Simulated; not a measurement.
# Ni4Dy4Sn4, PBE: a self-consistent calculation at fixed positions

Program: an electronic-structure code (development build), plane waves with its own PAW datasets. The cell matches entry 1525178 of the Crystallography Open Database, at 1.050 times its volume per atom.

## Input

Lengths are in Å, energies in eV and positions fractional. Keys for the starting density, mixing and convergence are left out.

```yaml
crystal:
  lattice:
    - [7.236885, 0.0, 0.0]
    - [0.0, 4.528516, 0.0]
    - [0.0, 0.0, 7.784657]
  atoms:
    - { symbol: Ni, position: [0.199, 0.25, 0.09] }
    - { symbol: Ni, position: [0.301, 0.75, 0.59] }
    - { symbol: Ni, position: [0.699, 0.25, 0.41] }
    - { symbol: Ni, position: [0.801, 0.75, 0.91] }
    - { symbol: Dy, position: [0.0, 0.25, 0.7] }
    - { symbol: Dy, position: [0.5, 0.75, 0.2] }
    - { symbol: Dy, position: [0.5, 0.25, 0.8] }
    - { symbol: Dy, position: [0.0, 0.75, 0.3] }
    - { symbol: Sn, position: [0.301, 0.25, 0.41] }
    - { symbol: Sn, position: [0.199, 0.75, 0.91] }
    - { symbol: Sn, position: [0.801, 0.25, 0.09] }
    - { symbol: Sn, position: [0.699, 0.75, 0.59] }
kpoints:
  mp_grid: { grid: [3, 4, 3], shift: [0.0, 0.0, 0.5] }
magnetization:
  spin_polarized: false
scf:
  occupations: { method: fermi_dirac }
  lower_state_search: "off"
hamiltonian:
  pseudopotentials: { kind: paw }
  xc: pbe
basis:
  ecutwfc: 420
```

## Result

- Free energy: -89870.2736 eV per cell, -7489.1895 eV per atom (its zero depends on the PAW datasets)
- Energy extrapolated to zero smearing: -89868.6717 eV per cell
- Valence electrons: 208
- k-points at the start of the run: 12
- Spin: not polarised

Electrons near each atom are the smooth valence density's integral over a sphere (radii in Å: Ni 1.38, Dy 1.40, Sn 1.40). The spheres may overlap, only waves up to 11 Å⁻¹ are summed, and the values aren't ionic charges.

| Atom | Electrons |
|---|---|
| Ni 1 | 17.52 |
| Ni 2 | 17.52 |
| Ni 3 | 17.52 |
| Ni 4 | 17.52 |
| Dy 5 | 17.90 |
| Dy 6 | 17.90 |
| Dy 7 | 17.90 |
| Dy 8 | 17.90 |
| Sn 9 | 12.44 |
| Sn 10 | 12.44 |
| Sn 11 | 12.44 |
| Sn 12 | 12.44 |

Long-wave Fourier components of the smooth valence density, as its integral over the cell times exp(-iG·r), in electrons:

| h k l | d, Å | Re | Im |
|---|---|---|---|
| 1 0 1 | 5.300 | 8.88 | 0.00 |
| 1 0 -1 | 5.300 | 8.88 | 0.00 |
| 0 1 1 | 3.914 | 2.63 | 0.00 |
| 0 1 -1 | 3.914 | -2.63 | 0.00 |
| 0 0 2 | 3.892 | -5.34 | 0.00 |
| 2 0 0 | 3.618 | -20.8 | 0.00 |
| 1 1 1 | 3.443 | -17.2 | 0.00 |
| 1 1 -1 | 3.443 | -17.2 | 0.00 |
| 1 -1 1 | 3.443 | 17.2 | 0.00 |
| 1 -1 -1 | 3.443 | 17.2 | 0.00 |
| 1 0 2 | 3.428 | -18.5 | 0.00 |
| 1 0 -2 | 3.428 | 18.5 | 0.00 |
| 2 0 1 | 3.281 | -6.88 | 0.00 |
| 2 0 -1 | 3.281 | 6.88 | 0.00 |

This state isn't known to be the ground state.
